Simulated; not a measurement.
# Au2Sm2, PBE: a self-consistent calculation at fixed positions

Program: an electronic-structure code (development build), plane waves with its own PAW datasets. The cell is strained, with displaced atoms. It was generated, and needn't be a real material.

## Input

Lengths are in Å, energies in eV and positions fractional. Keys for the starting density, mixing and convergence are left out.

```yaml
crystal:
  lattice:
    - [7.374168, -0.112063, 0.119728]
    - [-0.056031, 3.599634, 0.109547]
    - [0.059864, 0.109547, 3.622092]
  atoms:
    - { symbol: Au, position: [0.991323, 0.01514, 0.98683] }
    - { symbol: Au, position: [0.492847, 0.006146, 0.030095] }
    - { symbol: Sm, position: [0.264931, 0.481981, 0.515608] }
    - { symbol: Sm, position: [0.752799, 0.495867, 0.49759] }
kpoints:
  mp_grid: { grid: [3, 5, 5], shift: [0.0, 0.0, 0.5] }
magnetization:
  spin_polarized: false
scf:
  occupations: { method: fermi_dirac }
  lower_state_search: "off"
hamiltonian:
  pseudopotentials: { kind: paw }
  xc: pbe
basis:
  ecutwfc: 420
```

## Result

- Free energy: -42781.8350 eV per cell, -10695.4588 eV per atom (its zero depends on the PAW datasets)
- Energy extrapolated to zero smearing: -42781.0498 eV per cell
- Valence electrons: 70
- k-points at the start of the run: 38
- Spin: not polarised

Electrons near each atom are the smooth valence density's integral over a sphere (radii in Å: Au 1.40, Sm 1.40). The spheres may overlap, only waves up to 11 Å⁻¹ are summed, and the values aren't ionic charges.

| Atom | Electrons |
|---|---|
| Au 1 | 17.88 |
| Au 2 | 17.91 |
| Sm 3 | 13.74 |
| Sm 4 | 13.73 |

Long-wave Fourier components of the smooth valence density, as its integral over the cell times exp(-iG·r), in electrons:

| h k l | d, Å | Re | Im |
|---|---|---|---|
| 1 0 0 | 7.368 | -1.08 | 0.23 |
| 2 0 0 | 3.684 | 6.83 | 5.04 |
| 0 0 1 | 3.615 | 6.53 | -0.59 |
| 0 1 0 | 3.593 | 6.72 | -3.23 |
| 1 0 1 | 3.291 | 1.80 | 3.40 |
| 1 -1 0 | 3.272 | 1.43 | 0.64 |
| 1 0 -1 | 3.203 | 0.01 | -3.24 |
| 1 1 0 | 3.189 | -0.10 | -0.59 |
| 0 1 1 | 2.631 | 35.3 | -2.02 |
| 2 0 1 | 2.626 | 35.0 | -1.33 |
| 2 -1 0 | 2.615 | 34.7 | 0.70 |
| 2 0 -1 | 2.538 | 33.7 | 1.97 |
| 2 1 0 | 2.532 | 34.0 | 0.04 |
| 1 1 1 | 2.478 | -0.57 | 2.16 |

This state isn't known to be the ground state.
